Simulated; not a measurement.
# Cu4La4Mg2, RPBE: a self-consistent calculation at fixed positions

Program: an electronic-structure code (development build), plane waves with its own PAW datasets. The cell is disordered. It was generated, and needn't be a real material.

## Input

Lengths are in Å, energies in eV and positions fractional. Keys for the starting density, mixing and convergence are left out.

```yaml
crystal:
  lattice:
    - [5.511361, 1.054946, -1.498128]
    - [0.162831, 7.44028, -0.484486]
    - [3.907989, 1.399618, 5.611594]
  atoms:
    - { symbol: Cu, position: [0.155436, 0.909849, 0.56991] }
    - { symbol: Cu, position: [0.125135, 0.593648, 0.160088] }
    - { symbol: Cu, position: [0.259348, 0.281514, 0.989463] }
    - { symbol: Cu, position: [0.43128, 0.075618, 0.684748] }
    - { symbol: La, position: [0.160233, 0.460006, 0.592478] }
    - { symbol: La, position: [0.812097, 0.13313, 0.930052] }
    - { symbol: La, position: [0.798163, 0.302212, 0.374233] }
    - { symbol: La, position: [0.536681, 0.661511, 0.753117] }
    - { symbol: Mg, position: [0.677072, 0.812033, 0.276583] }
    - { symbol: Mg, position: [0.201106, 0.931418, 0.172723] }
kpoints:
  mp_grid: { grid: [4, 3, 3], shift: [0.0, 0.0, 0.0] }
magnetization:
  spin_polarized: false
scf:
  occupations: { method: fermi_dirac }
  lower_state_search: "off"
hamiltonian:
  pseudopotentials: { kind: paw }
  xc: rpbe
basis:
  ecutwfc: 420
```

## Result

- Free energy: -55412.3051 eV per cell, -5541.2305 eV per atom (its zero depends on the PAW datasets)
- Energy extrapolated to zero smearing: -55412.1348 eV per cell
- Valence electrons: 140
- k-points at the start of the run: 19
- Spin: not polarised

Electrons near each atom are the smooth valence density's integral over a sphere (radii in Å: Cu 1.40, La 1.40, Mg 1.40). The spheres may overlap, only waves up to 11 Å⁻¹ are summed, and the values aren't ionic charges.

| Atom | Electrons |
|---|---|
| Cu 1 | 18.30 |
| Cu 2 | 18.37 |
| Cu 3 | 18.42 |
| Cu 4 | 18.38 |
| La 5 | 8.29 |
| La 6 | 8.25 |
| La 7 | 8.26 |
| La 8 | 8.23 |
| Mg 9 | 8.91 |
| Mg 10 | 8.96 |

Long-wave Fourier components of the smooth valence density, as its integral over the cell times exp(-iG·r), in electrons:

| h k l | d, Å | Re | Im |
|---|---|---|---|
| 0 1 0 | 7.248 | 14.3 | -3.66 |
| 0 0 1 | 6.485 | 1.50 | 3.95 |
| 1 0 0 | 5.334 | 5.89 | -42.1 |
| 0 1 1 | 5.063 | 0.52 | 2.94 |
| 1 0 1 | 5.038 | 10.1 | -31.0 |
| 1 1 0 | 4.707 | -14.4 | 4.50 |
| 1 1 1 | 4.684 | -5.26 | 11.5 |
| 0 1 -1 | 4.632 | -31.1 | -32.5 |
| 1 -1 0 | 3.977 | -11.2 | -10.6 |
| 1 -1 1 | 3.746 | 23.6 | 25.9 |
| 0 2 0 | 3.624 | 4.50 | 0.00 |
| 1 0 -1 | 3.570 | -3.37 | 13.9 |
| 1 2 1 | 3.336 | -31.7 | 8.12 |
| 1 0 2 | 3.311 | -23.5 | -25.2 |

This state isn't known to be the ground state.
